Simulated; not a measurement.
# Na2B2F8, a composed functional: a self-consistent calculation at fixed positions

Program: an electronic-structure code (development build), plane waves with its own PAW datasets. The cell is strained, with displaced atoms. It was generated, and needn't be a real material.

## Input

Lengths are in Å, energies in eV and positions fractional. Keys for the starting density, mixing and convergence are left out.

```yaml
crystal:
  lattice:
    - [3.533575, 3.22258, 0.004645]
    - [3.530466, -3.219186, 0.006674]
    - [-0.011244, 0.002201, -6.98233]
  atoms:
    - { symbol: Na, position: [0.660657, 0.331239, 0.745847] }
    - { symbol: Na, position: [0.367848, 0.664335, 0.244295] }
    - { symbol: B, position: [0.163466, 0.825786, 0.748129] }
    - { symbol: B, position: [0.874474, 0.170689, 0.263887] }
    - { symbol: F, position: [0.289177, 0.744267, 0.905808] }
    - { symbol: F, position: [0.701628, 0.293514, 0.412319] }
    - { symbol: F, position: [0.722686, 0.300261, 0.090634] }
    - { symbol: F, position: [0.309638, 0.708229, 0.598588] }
    - { symbol: F, position: [0.142536, 0.150587, 0.761006] }
    - { symbol: F, position: [0.820715, 0.885156, 0.266753] }
    - { symbol: F, position: [0.136959, 0.206118, 0.245994] }
    - { symbol: F, position: [0.847942, 0.817693, 0.738437] }
kpoints:
  mp_grid: { grid: [4, 4, 3], shift: [0.0, 0.5, 0.5] }
magnetization:
  spin_polarized: false
scf:
  occupations: { method: fermi_dirac, width: 0.0304 }
  lower_state_search: "off"
hamiltonian:
  pseudopotentials: { kind: paw }
  xc: { exchange: { pbe: 0.18, rpw86: 0.82 }, correlation: vwn5 }
basis:
  ecutwfc: 420
```

## Result

- Free energy: -9935.1933 eV per cell, -827.9328 eV per atom (its zero depends on the PAW datasets)
- Energy extrapolated to zero smearing: -9935.1933 eV per cell
- Valence electrons: 80
- k-points at the start of the run: 24
- Spin: not polarised

Electrons near each atom are the smooth valence density's integral over a sphere (radii in Å: Na 1.40, B 1.15, F 0.96). The spheres may overlap, only waves up to 11 Å⁻¹ are summed, and the values aren't ionic charges.

| Atom | Electrons |
|---|---|
| Na 1 | 8.21 |
| Na 2 | 8.16 |
| B 3 | 5.90 |
| B 4 | 6.11 |
| F 5 | 6.92 |
| F 6 | 6.84 |
| F 7 | 6.79 |
| F 8 | 6.87 |
| F 9 | 6.78 |
| F 10 | 6.84 |
| F 11 | 6.91 |
| F 12 | 6.78 |

Long-wave Fourier components of the smooth valence density, as its integral over the cell times exp(-iG·r), in electrons:

| h k l | d, Å | Re | Im |
|---|---|---|---|
| 0 0 1 | 6.982 | -0.63 | 0.60 |
| 1 0 0 | 4.762 | 0.75 | 2.15 |
| 0 1 0 | 4.758 | 1.40 | -1.14 |
| 1 0 -1 | 3.937 | -3.51 | -2.94 |
| 0 1 -1 | 3.937 | 5.99 | -1.37 |
| 1 0 1 | 3.931 | 5.36 | -1.05 |
| 0 1 1 | 3.927 | -5.12 | 0.39 |
| 1 1 0 | 3.532 | 30.4 | -3.73 |
| 0 0 2 | 3.491 | -30.5 | -0.02 |
| 1 -1 0 | 3.221 | -4.28 | 3.68 |
| 1 1 -1 | 3.156 | 0.18 | -3.56 |
| 1 1 1 | 3.148 | -0.02 | -1.94 |
| 1 -1 1 | 2.925 | 12.1 | -1.86 |
| 1 -1 -1 | 2.924 | -14.7 | 0.32 |

This state isn't known to be the ground state.
